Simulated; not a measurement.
# Ru3YbB, r2SCAN: a self-consistent calculation at fixed positions

Program: an electronic-structure code (development build), plane waves with its own PAW datasets. The cell is a known structure type with other elements put in, then strained and with its atoms displaced. It was generated, and needn't be a real material.

## Input

Lengths are in Å, energies in eV and positions fractional. Keys for the starting density, mixing and convergence are left out.

```yaml
crystal:
  lattice:
    - [3.92337, 0.010674, 0.038483]
    - [0.010674, 4.006562, 0.005768]
    - [0.038483, 0.005768, 3.995795]
  atoms:
    - { symbol: Ru, position: [0.965989, 0.493002, 0.528546] }
    - { symbol: Ru, position: [0.502026, 0.001777, 0.493727] }
    - { symbol: Ru, position: [0.528261, 0.497102, 0.973013] }
    - { symbol: Yb, position: [0.982396, 0.005407, 0.027722] }
    - { symbol: B, position: [0.471529, 0.512233, 0.47922] }
kpoints:
  mp_grid: { grid: [5, 5, 5], shift: [0.0, 0.0, 0.5] }
magnetization:
  spin_polarized: false
scf:
  occupations: { method: cold, width: 0.0931 }
  lower_state_search: standard
hamiltonian:
  pseudopotentials: { kind: paw }
  xc: r2scan
basis:
  ecutwfc: 500
```

## Result

- Free energy: -31633.8346 eV per cell, -6326.7669 eV per atom (its zero depends on the PAW datasets)
- Energy extrapolated to zero smearing: -31633.8366 eV per cell
- Valence electrons: 75
- k-points at the start of the run: 63
- Spin: not polarised

Electrons near each atom are the smooth valence density's integral over a sphere (radii in Å: Ru 1.40, Yb 1.40, B 1.15). The spheres may overlap, only waves up to 11 Å⁻¹ are summed, and the values aren't ionic charges.

| Atom | Electrons |
|---|---|
| Ru 1 | 15.86 |
| Ru 2 | 15.77 |
| Ru 3 | 15.81 |
| Yb 4 | 22.54 |
| B 5 | 4.17 |

Long-wave Fourier components of the smooth valence density, as its integral over the cell times exp(-iG·r), in electrons:

| h k l | d, Å | Re | Im |
|---|---|---|---|
| 0 1 0 | 4.006 | 5.16 | -1.37 |
| 0 0 1 | 3.995 | 4.87 | 0.12 |
| 1 0 0 | 3.923 | 4.96 | 6.50 |
| 0 1 1 | 2.833 | 7.70 | -6.44 |
| 1 0 1 | 2.827 | 7.88 | -0.61 |
| 0 1 -1 | 2.825 | 7.65 | 5.81 |
| 1 1 0 | 2.811 | 8.09 | -2.22 |
| 1 -1 0 | 2.796 | 7.67 | -0.68 |
| 1 0 -1 | 2.772 | 8.47 | 3.60 |
| 1 1 1 | 2.316 | 34.3 | -0.75 |
| 1 -1 1 | 2.303 | 34.2 | -0.70 |
| 1 1 -1 | 2.282 | 32.2 | 3.60 |
| 1 -1 -1 | 2.278 | 32.1 | 3.67 |
| 0 2 0 | 2.003 | 29.6 | -0.31 |

This state isn't known to be the ground state.
